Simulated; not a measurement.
# Co5Er, RPBE: a self-consistent calculation at fixed positions

Program: an electronic-structure code (development build), plane waves with its own PAW datasets. The cell is a known structure type with other elements put in, at an estimated volume. It was generated, and needn't be a real material.

## Input

Lengths are in Å, energies in eV and positions fractional. Keys for the starting density, mixing and convergence are left out.

```yaml
crystal:
  lattice:
    - [4.944048, 0.0, 0.0]
    - [-2.472024, 4.281674, 0.0]
    - [0.0, 0.0, 4.037537]
  atoms:
    - { symbol: Co, position: [0.3333, 0.6667, 0.0] }
    - { symbol: Co, position: [0.6666, 0.3333, 0.0] }
    - { symbol: Er, position: [0.0, 0.0, 0.0] }
    - { symbol: Co, position: [0.5, 0.0, 0.5] }
    - { symbol: Co, position: [0.5, 0.5, 0.5] }
    - { symbol: Co, position: [0.0, 0.5, 0.5] }
kpoints:
  mp_grid: { grid: [4, 4, 5], shift: [0.0, 0.0, 0.0] }
magnetization:
  spin_polarized: false
scf:
  occupations: { method: gaussian, width: 0.0255 }
  lower_state_search: "off"
hamiltonian:
  pseudopotentials: { kind: paw }
  xc: rpbe
basis:
  ecutwfc: 420
```

## Result

- Free energy: -37751.7735 eV per cell, -6291.9622 eV per atom (its zero depends on the PAW datasets)
- Energy extrapolated to zero smearing: -37751.7696 eV per cell
- Valence electrons: 107
- k-points at the start of the run: 21
- Spin: not polarised

Electrons near each atom are the smooth valence density's integral over a sphere (radii in Å: Co 1.39, Er 1.40). The spheres may overlap, only waves up to 11 Å⁻¹ are summed, and the values aren't ionic charges.

| Atom | Electrons |
|---|---|
| Co 1 | 16.83 |
| Co 2 | 16.83 |
| Er 3 | 19.97 |
| Co 4 | 16.88 |
| Co 5 | 16.88 |
| Co 6 | 16.88 |

Long-wave Fourier components of the smooth valence density, as its integral over the cell times exp(-iG·r), in electrons:

| h k l | d, Å | Re | Im |
|---|---|---|---|
| 0 1 0 | 4.282 | -11.5 | 0.00 |
| 1 0 0 | 4.282 | -11.5 | 0.00 |
| 1 -1 0 | 4.282 | -11.5 | 0.00 |
| 0 0 1 | 4.037 | 2.85 | 0.00 |
| 0 1 1 | 2.938 | 14.3 | 0.00 |
| 0 1 -1 | 2.938 | 14.3 | 0.00 |
| 1 0 1 | 2.938 | 14.3 | 0.00 |
| 1 0 -1 | 2.938 | 14.3 | 0.00 |
| 1 -1 1 | 2.938 | 14.3 | 0.00 |
| 1 -1 -1 | 2.938 | 14.3 | 0.00 |
| 1 1 0 | 2.472 | 23.7 | 0.01 |
| 1 -2 0 | 2.472 | 23.7 | 0.01 |
| 2 -1 0 | 2.472 | 23.7 | 0.01 |
| 0 2 0 | 2.141 | 31.1 | 0.00 |

This state isn't known to be the ground state.
